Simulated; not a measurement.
# GeMnF6, r2SCAN +U: a self-consistent calculation at fixed positions

Program: an electronic-structure code (development build), plane waves with its own PAW datasets. The cell is a known structure type with other elements put in, then strained and with its atoms displaced. It was generated, and needn't be a real material.

## Input

Lengths are in Å, energies in eV and positions fractional. Keys for the starting density, mixing and convergence are left out.

```yaml
crystal:
  lattice:
    - [2.573828, 4.441323, -0.076933]
    - [-2.529781, 4.415892, 0.031904]
    - [-0.109477, -2.975049, 4.594717]
  atoms:
    - { symbol: Ge, position: [0.940736, 0.027607, 0.956829] }
    - { symbol: Mn, position: [0.556055, 0.493943, 0.544826] }
    - { symbol: F, position: [0.350977, 0.855676, 0.260025] }
    - { symbol: F, position: [0.978243, 0.370855, 0.208687] }
    - { symbol: F, position: [0.821144, 0.015248, 0.299272] }
    - { symbol: F, position: [0.571271, 0.224965, 0.714843] }
    - { symbol: F, position: [0.923873, 0.624619, 0.680563] }
    - { symbol: F, position: [0.169306, 0.988004, 0.722718] }
kpoints:
  mp_grid: { grid: [4, 4, 4], shift: [0.5, 0.5, 0.5] }
magnetization:
  spin_polarized: true
scf:
  occupations: { method: fermi_dirac }
hamiltonian:
  pseudopotentials: { kind: paw }
  xc: r2scan
  hubbard: { projectors: atomic, sites: [{ species: Mn, l: d, u_eff: 5.42 }] }
basis:
  ecutwfc: 500
```

## Result

- Free energy: -13065.4615 eV per cell, -1633.1827 eV per atom (its zero depends on the PAW datasets)
- Energy extrapolated to zero smearing: -13065.4615 eV per cell
- Valence electrons: 71
- k-points at the start of the run: 32
- Spin: collinear
- Total spin moment of the cell: about 5.0 μB

Electrons near each atom are the smooth valence density's integral over a sphere (radii in Å: Ge 1.40, Mn 1.40, F 0.96). The spheres may overlap, only waves up to 11 Å⁻¹ are summed, and the values aren't ionic charges. The spin moments are the program's own, from other spheres that don't overlap.

| Atom | Electrons | Spin moment, μB |
|---|---|---|
| Ge 1 | 14.10 | 0.00 |
| Mn 2 | 13.84 | 4.10 |
| F 3 | 6.69 | 0.00 |
| F 4 | 6.80 | 0.00 |
| F 5 | 6.66 | 0.01 |
| F 6 | 6.82 | 0.01 |
| F 7 | 6.74 | 0.01 |
| F 8 | 6.69 | 0.00 |

Eigenvalues of the Hubbard occupation matrices (spin up; spin down):

- Mn 2 3d: 0.99 0.99 1.00 1.00 1.00; 0.02 0.03 0.03 0.08 0.09

Long-wave Fourier components of the smooth valence density, as its integral over the cell times exp(-iG·r), in electrons:

| h k l | d, Å | Re | Im |
|---|---|---|---|
| 0 0 1 | 4.577 | -6.80 | 5.90 |
| 0 1 0 | 4.230 | 7.55 | -3.79 |
| 1 1 -1 | 4.226 | 6.64 | -2.67 |
| 1 0 0 | 4.173 | 7.11 | 9.55 |
| 1 0 -1 | 3.799 | 19.8 | 0.43 |
| 1 1 0 | 3.705 | 21.4 | -4.54 |
| 0 1 -1 | 3.654 | 15.8 | -0.16 |
| 0 1 1 | 2.749 | 17.4 | -5.25 |
| 1 1 -2 | 2.726 | 18.2 | -2.48 |
| 1 0 1 | 2.662 | 15.4 | -4.03 |
| 2 1 -1 | 2.566 | 10.5 | -1.03 |
| 1 -1 0 | 2.550 | 6.55 | -4.79 |
| 1 2 -1 | 2.544 | -1.48 | -2.64 |
| 1 0 -2 | 2.380 | -4.07 | 0.72 |

This state isn't known to be the ground state.
